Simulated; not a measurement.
# Pd6La2Y3Te3, r2SCAN: a self-consistent calculation at fixed positions

Program: an electronic-structure code (development build), plane waves with its own PAW datasets. The cell is a stack of two films. It was generated, and needn't be a real material.

## Input

Lengths are in Å, energies in eV and positions fractional. Keys for the starting density, mixing and convergence are left out.

```yaml
crystal:
  lattice:
    - [4.354926, 0.031456, 0.012967]
    - [0.031456, 4.413276, -0.010337]
    - [0.054571, -0.043501, 18.385225]
  atoms:
    - { symbol: Pd, position: [0.844511, 0.593531, 0.168666] }
    - { symbol: Pd, position: [0.802602, 0.543342, 0.400554] }
    - { symbol: Pd, position: [0.28206, 0.078136, 0.165535] }
    - { symbol: Pd, position: [0.318056, 0.117923, 0.423208] }
    - { symbol: Pd, position: [0.332081, 0.590423, 0.055802] }
    - { symbol: Pd, position: [0.321223, 0.554622, 0.292302] }
    - { symbol: La, position: [0.86908, 0.133009, 0.062393] }
    - { symbol: La, position: [0.846323, 0.126238, 0.281868] }
    - { symbol: "Y", position: [0.790045, 0.634676, 0.561995] }
    - { symbol: "Y", position: [0.290969, 0.062339, 0.736168] }
    - { symbol: "Y", position: [0.737725, 0.656537, 0.901124] }
    - { symbol: Te, position: [0.24478, 0.053556, 0.560357] }
    - { symbol: Te, position: [0.774269, 0.589329, 0.737815] }
    - { symbol: Te, position: [0.27651, 0.070166, 0.897383] }
kpoints:
  mp_grid: { grid: [4, 4, 1], shift: [0.0, 0.5, 0.5] }
magnetization:
  spin_polarized: false
scf:
  occupations: { method: gaussian, width: 0.1072 }
  lower_state_search: "off"
hamiltonian:
  pseudopotentials: { kind: paw }
  xc: r2scan
basis:
  ecutwfc: 500
```

## Result

- Free energy: -87019.0727 eV per cell, -6215.6481 eV per atom (its zero depends on the PAW datasets)
- Energy extrapolated to zero smearing: -87019.0540 eV per cell
- Valence electrons: 211
- k-points at the start of the run: 8
- Spin: not polarised

Electrons near each atom are the smooth valence density's integral over a sphere (radii in Å: Pd 1.40, La 1.40, Y 1.40, Te 1.40). The spheres may overlap, only waves up to 11 Å⁻¹ are summed, and the values aren't ionic charges.

| Atom | Electrons |
|---|---|
| Pd 1 | 17.27 |
| Pd 2 | 17.19 |
| Pd 3 | 17.33 |
| Pd 4 | 17.15 |
| Pd 5 | 17.24 |
| Pd 6 | 17.20 |
| La 7 | 8.33 |
| La 8 | 8.27 |
| Y 9 | 8.83 |
| Y 10 | 8.84 |
| Y 11 | 8.92 |
| Te 12 | 14.36 |
| Te 13 | 14.31 |
| Te 14 | 14.34 |

Long-wave Fourier components of the smooth valence density, as its integral over the cell times exp(-iG·r), in electrons:

| h k l | d, Å | Re | Im |
|---|---|---|---|
| 0 0 1 | 18.385 | 1.90 | -35.4 |
| 0 0 2 | 9.192 | -5.11 | -2.08 |
| 0 0 3 | 6.128 | -13.3 | -14.8 |
| 0 0 4 | 4.596 | -14.1 | 7.05 |
| 0 1 0 | 4.413 | -9.64 | 4.73 |
| 1 0 0 | 4.354 | -1.88 | -22.4 |
| 0 1 -1 | 4.296 | 1.82 | -9.41 |
| 0 1 1 | 4.286 | -7.74 | 25.0 |
| 1 0 1 | 4.243 | -11.9 | -7.01 |
| 1 0 -1 | 4.232 | 8.14 | -3.13 |
| 0 1 -2 | 3.986 | 6.00 | -1.81 |
| 0 1 2 | 3.971 | 19.7 | -7.52 |
| 1 0 2 | 3.945 | -6.77 | -20.4 |
| 1 0 -2 | 3.926 | -1.51 | -3.08 |

This state isn't known to be the ground state.
